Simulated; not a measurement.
# Ru2As2, PBE +U: a self-consistent calculation at fixed positions

Program: an electronic-structure code (development build), plane waves with its own PAW datasets. The cell is a known structure type with other elements put in, at an estimated volume. It was generated, and needn't be a real material.

## Input

Lengths are in Å, energies in eV and positions fractional. Keys for the starting density, mixing and convergence are left out.

```yaml
crystal:
  lattice:
    - [2.94531818, 2.94531818, 0.0]
    - [-2.94531818, 2.94531818, 0.0]
    - [0.0, 0.0, 5.89063635]
  symmetry: { detect: false, time_reversal: true }
  atoms:
    - { symbol: Ru, position: [0.0, 0.0, 0.0], spin: 2.0 }
    - { symbol: Ru, position: [0.5, 0.5, 0.5], spin: -2.0 }
    - { symbol: As, position: [0.5, 0.0, 0.25] }
    - { symbol: As, position: [0.0, 0.5, 0.75] }
kpoints:
  mp_grid: { grid: [4, 4, 3], shift: [0.5, 0.5, 0.5] }
magnetization:
  spin_polarized: true
scf:
  occupations: { method: fermi_dirac }
hamiltonian:
  pseudopotentials: { kind: paw }
  xc: pbe
  hubbard:
    sites: [{ species: Ru, l: d, u_eff: 3.12 }]
    projectors: all-electron-ortho-atomic
basis:
  ecutwfc: 420
```

## Result

- Free energy: -21462.3348 eV per cell, -5365.5837 eV per atom (its zero depends on the PAW datasets)
- Energy extrapolated to zero smearing: -21462.2926 eV per cell
- Valence electrons: 62
- k-points at the start of the run: 24
- Spin: collinear
- Total spin moment of the cell: about -1.7 μB

Electrons near each atom are the smooth valence density's integral over a sphere (radii in Å: Ru 1.40, As 1.40). The spheres may overlap, only waves up to 11 Å⁻¹ are summed, and the values aren't ionic charges. The spin moments are the program's own, from other spheres that don't overlap.

| Atom | Electrons | Spin moment, μB |
|---|---|---|
| Ru 1 | 14.97 | -0.96 |
| Ru 2 | 14.97 | -0.96 |
| As 3 | 14.04 | 0.21 |
| As 4 | 14.04 | 0.21 |

Long-wave Fourier components of the smooth valence density, as its integral over the cell times exp(-iG·r), in electrons:

| h k l | d, Å | Re | Im |
|---|---|---|---|
| 0 1 1 | 3.401 | 21.4 | -21.6 |
| 0 1 -1 | 3.401 | 21.4 | 21.6 |
| 1 0 1 | 3.401 | 21.4 | 21.6 |
| 1 0 -1 | 3.401 | 21.4 | -21.6 |
| 1 1 0 | 2.945 | -0.69 | 0.00 |
| 1 -1 0 | 2.945 | -0.69 | 0.00 |
| 0 0 2 | 2.945 | -0.71 | 0.00 |
| 0 2 0 | 2.083 | 27.3 | 0.00 |
| 2 0 0 | 2.083 | 27.3 | 0.00 |
| 1 1 2 | 2.083 | 27.3 | 0.00 |
| 1 1 -2 | 2.083 | 27.3 | 0.00 |
| 1 -1 2 | 2.083 | 27.3 | 0.00 |
| 1 -1 -2 | 2.083 | 27.3 | 0.00 |
| 1 2 1 | 1.776 | 9.33 | 12.4 |

This state isn't known to be the ground state.
